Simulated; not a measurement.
# Rh2PbMn, a composed functional: a self-consistent calculation at fixed positions

Program: an electronic-structure code (development build), plane waves with its own PAW datasets. The cell is strained, with displaced atoms. It was generated, and needn't be a real material.

## Input

Lengths are in Å, energies in eV and positions fractional. Keys for the starting density, mixing and convergence are left out.

```yaml
crystal:
  lattice:
    - [0.005187, 3.102987, 3.090926]
    - [3.021919, 0.025505, 3.070608]
    - [3.066564, 3.127314, -0.01914]
  atoms:
    - { symbol: Rh, position: [0.243589, 0.262623, 0.247], spin: 1.0 }
    - { symbol: Rh, position: [0.723706, 0.762944, 0.75014], spin: 1.0 }
    - { symbol: Pb, position: [0.529025, 0.470296, 0.484066] }
    - { symbol: Mn, position: [0.963356, 0.996949, 0.028716], spin: 4.5 }
kpoints:
  mp_grid: { grid: [5, 5, 5], shift: [0, 0, 0] }
magnetization:
  spin_polarized: true
scf:
  occupations: { method: fermi_dirac }
hamiltonian:
  pseudopotentials: { kind: paw }
  xc: { exchange: pbe, correlation: pbe, exx: { coeff: 0.408 } }
basis:
  ecutwfc: 420
```

## Result

- Free energy: -28617.8485 eV per cell, -7154.4621 eV per atom (its zero depends on the PAW datasets)
- Energy extrapolated to zero smearing: -28617.8477 eV per cell
- Valence electrons: 63
- k-points at the start of the run: 63
- Spin: collinear
- Total spin moment of the cell: about 5.2 μB

Electrons near each atom are the smooth valence density's integral over a sphere (radii in Å: Rh 1.40, Pb 1.40, Mn 1.40). The spheres may overlap, only waves up to 11 Å⁻¹ are summed, and the values aren't ionic charges. The spin moments are the program's own, from other spheres that don't overlap.

| Atom | Electrons | Spin moment, μB |
|---|---|---|
| Rh 1 | 16.63 | 0.53 |
| Rh 2 | 16.64 | 0.51 |
| Pb 3 | 12.51 | -0.03 |
| Mn 4 | 14.42 | 4.26 |

Long-wave Fourier components of the smooth valence density, as its integral over the cell times exp(-iG·r), in electrons:

| h k l | d, Å | Re | Im |
|---|---|---|---|
| 0 0 1 | 3.588 | 2.67 | -2.93 |
| 1 1 1 | 3.558 | 3.87 | -0.09 |
| 1 0 0 | 3.550 | 0.90 | 4.01 |
| 0 1 0 | 3.519 | 2.78 | -1.39 |
| 1 0 1 | 3.102 | -3.74 | -2.60 |
| 1 1 0 | 3.090 | -4.14 | 2.16 |
| 0 1 1 | 3.041 | -4.17 | 2.05 |
| 2 1 1 | 2.190 | 27.8 | 4.06 |
| 1 1 2 | 2.189 | 28.3 | 0.71 |
| 0 1 -1 | 2.189 | 28.2 | 0.69 |
| 1 0 -1 | 2.182 | 27.3 | 3.31 |
| 1 -1 0 | 2.154 | 27.0 | 2.66 |
| 1 2 1 | 2.154 | 27.6 | 1.36 |
| 1 0 2 | 1.877 | 3.71 | -0.91 |

This state isn't known to be the ground state.
